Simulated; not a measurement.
# O7Bi2Zn2, r2SCAN: a self-consistent calculation at fixed positions

Program: an electronic-structure code (development build), plane waves with its own PAW datasets. The cell is a slab in vacuum. It was generated, and needn't be a real material.

## Input

Lengths are in Å, energies in eV and positions fractional. Keys for the starting density, mixing and convergence are left out.

```yaml
crystal:
  lattice:
    - [4.96453, 0.0, 0.0]
    - [1.057371, 5.372653, 0.0]
    - [0.0, 0.0, 21.59335006]
  atoms:
    - { symbol: O, position: [0.465988, 0.238503, 0.60636029] }
    - { symbol: O, position: [0.791206, 0.856728, 0.49064522] }
    - { symbol: O, position: [0.853585, 0.467611, 0.57326683] }
    - { symbol: O, position: [0.347941, 0.019826, 0.43413131] }
    - { symbol: Bi, position: [0.116968, 0.214838, 0.39363971] }
    - { symbol: Bi, position: [0.008564, 0.660805, 0.53075716] }
    - { symbol: O, position: [0.799198, 0.361638, 0.43897492] }
    - { symbol: O, position: [0.325289, 0.509045, 0.48620843] }
    - { symbol: O, position: [0.162003, 0.858782, 0.59199615] }
    - { symbol: Zn, position: [0.599844, 0.213381, 0.51315695] }
    - { symbol: Zn, position: [0.528054, 0.672243, 0.41051394] }
kpoints:
  mp_grid: { grid: [4, 4, 1], shift: [0.5, 0.5, 0.0] }
magnetization:
  spin_polarized: false
scf:
  occupations: { method: fermi_dirac }
  lower_state_search: "off"
hamiltonian:
  pseudopotentials: { kind: paw }
  xc: r2scan
efield:
  axis: 3
  dipole_correction: true
basis:
  ecutwfc: 500
```

## Result

- Free energy: -35428.2243 eV per cell, -3220.7477 eV per atom (its zero depends on the PAW datasets)
- Energy extrapolated to zero smearing: -35428.0552 eV per cell
- Valence electrons: 96
- k-points at the start of the run: 8
- Spin: not polarised

Electrons near each atom are the smooth valence density's integral over a sphere (radii in Å: O 0.95, Bi 1.40, Zn 1.40). The spheres may overlap, only waves up to 11 Å⁻¹ are summed, and the values aren't ionic charges.

| Atom | Electrons |
|---|---|
| O 1 | 5.17 |
| O 2 | 6.12 |
| O 3 | 5.83 |
| O 4 | 6.02 |
| Bi 5 | 13.93 |
| Bi 6 | 15.07 |
| O 7 | 5.78 |
| O 8 | 5.78 |
| O 9 | 5.44 |
| Zn 10 | 11.31 |
| Zn 11 | 11.13 |

Long-wave Fourier components of the smooth valence density, as its integral over the cell times exp(-iG·r), in electrons:

| h k l | d, Å | Re | Im |
|---|---|---|---|
| 0 0 1 | 21.593 | -85.9 | -7.33 |
| 0 0 2 | 10.797 | 59.7 | 11.0 |
| 0 0 3 | 7.198 | -27.9 | -9.66 |
| 0 0 4 | 5.398 | 1.43 | 4.39 |
| 0 1 0 | 5.373 | -7.91 | -5.14 |
| 0 1 1 | 5.214 | 4.46 | 2.42 |
| 0 1 -1 | 5.214 | 11.1 | 4.00 |
| 1 0 0 | 4.871 | -0.36 | -0.66 |
| 0 1 2 | 4.810 | -2.10 | 2.93 |
| 0 1 -2 | 4.810 | -12.4 | -0.33 |
| 1 0 1 | 4.752 | -2.27 | 0.87 |
| 1 0 -1 | 4.752 | 3.20 | -3.44 |
| 1 0 2 | 4.440 | 3.64 | 0.72 |
| 1 0 -2 | 4.440 | -4.82 | 11.3 |

This state isn't known to be the ground state.
